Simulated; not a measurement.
# Y2Ga8Ti4, PBE: a self-consistent calculation at fixed positions

Program: an electronic-structure code (development build), plane waves with its own PAW datasets. The cell is a slab in vacuum. It was generated, and needn't be a real material.

## Input

Lengths are in Å, energies in eV and positions fractional. Keys for the starting density, mixing and convergence are left out.

```yaml
crystal:
  lattice:
    - [5.535286, 0.0, 0.0]
    - [1.558816, 5.295542, 0.0]
    - [0.0, 0.0, 21.026238]
  atoms:
    - { symbol: "Y", position: [0.220772, 0.241991, 0.095424] }
    - { symbol: "Y", position: [0.622179, 0.643925, 0.305112] }
    - { symbol: Ga, position: [0.097255, 0.685383, 0.042386] }
    - { symbol: Ga, position: [0.475394, 0.117406, 0.245872] }
    - { symbol: Ga, position: [0.742029, 0.331883, 0.162369] }
    - { symbol: Ga, position: [0.156467, 0.769203, 0.383109] }
    - { symbol: Ga, position: [0.317237, 0.760098, 0.16966] }
    - { symbol: Ga, position: [0.763295, 0.135583, 0.3886] }
    - { symbol: Ga, position: [0.706412, 0.082114, 0.035935] }
    - { symbol: Ga, position: [0.133129, 0.494, 0.25009] }
    - { symbol: Ti, position: [0.811876, 0.801074, 0.15239] }
    - { symbol: Ti, position: [0.247904, 0.239457, 0.370888] }
    - { symbol: Ti, position: [0.597381, 0.605767, 0.052357] }
    - { symbol: Ti, position: [0.017834, 0.00548, 0.259929] }
kpoints:
  mp_grid: { grid: [4, 4, 1], shift: [0.0, 0.0, 0.0] }
magnetization:
  spin_polarized: false
scf:
  occupations: { method: fermi_dirac, width: 0.0799 }
  lower_state_search: "off"
hamiltonian:
  pseudopotentials: { kind: paw }
  xc: pbe
basis:
  ecutwfc: 420
```

## Result

- Free energy: -47961.5730 eV per cell, -3425.8266 eV per atom (its zero depends on the PAW datasets)
- Energy extrapolated to zero smearing: -47961.4008 eV per cell
- Valence electrons: 174
- k-points at the start of the run: 10
- Spin: not polarised

Electrons near each atom are the smooth valence density's integral over a sphere (radii in Å: Y 1.40, Ga 1.40, Ti 1.40). The spheres may overlap, only waves up to 11 Å⁻¹ are summed, and the values aren't ionic charges.

| Atom | Electrons |
|---|---|
| Y 1 | 8.90 |
| Y 2 | 8.82 |
| Ga 3 | 12.11 |
| Ga 4 | 12.20 |
| Ga 5 | 12.12 |
| Ga 6 | 11.99 |
| Ga 7 | 12.17 |
| Ga 8 | 11.91 |
| Ga 9 | 11.99 |
| Ga 10 | 12.23 |
| Ti 11 | 10.79 |
| Ti 12 | 10.57 |
| Ti 13 | 10.66 |
| Ti 14 | 10.77 |

Long-wave Fourier components of the smooth valence density, as its integral over the cell times exp(-iG·r), in electrons:

| h k l | d, Å | Re | Im |
|---|---|---|---|
| 0 0 1 | 21.026 | 33.2 | -121 |
| 0 0 2 | 10.513 | -22.8 | -17.4 |
| 0 0 3 | 7.009 | 17.6 | -25.0 |
| 1 0 0 | 5.310 | 5.89 | -1.42 |
| 0 1 0 | 5.295 | 7.69 | 4.58 |
| 0 0 4 | 5.257 | -8.35 | -12.9 |
| 1 0 1 | 5.148 | -11.0 | 8.25 |
| 1 0 -1 | 5.148 | 0.82 | 16.4 |
| 0 1 1 | 5.135 | -7.60 | 6.14 |
| 0 1 -1 | 5.135 | -8.99 | 17.3 |
| 1 0 2 | 4.740 | 11.7 | 17.6 |
| 1 0 -2 | 4.740 | -11.8 | 4.90 |
| 0 1 2 | 4.729 | 9.46 | 15.2 |
| 0 1 -2 | 4.729 | -12.5 | -5.81 |

This state isn't known to be the ground state.
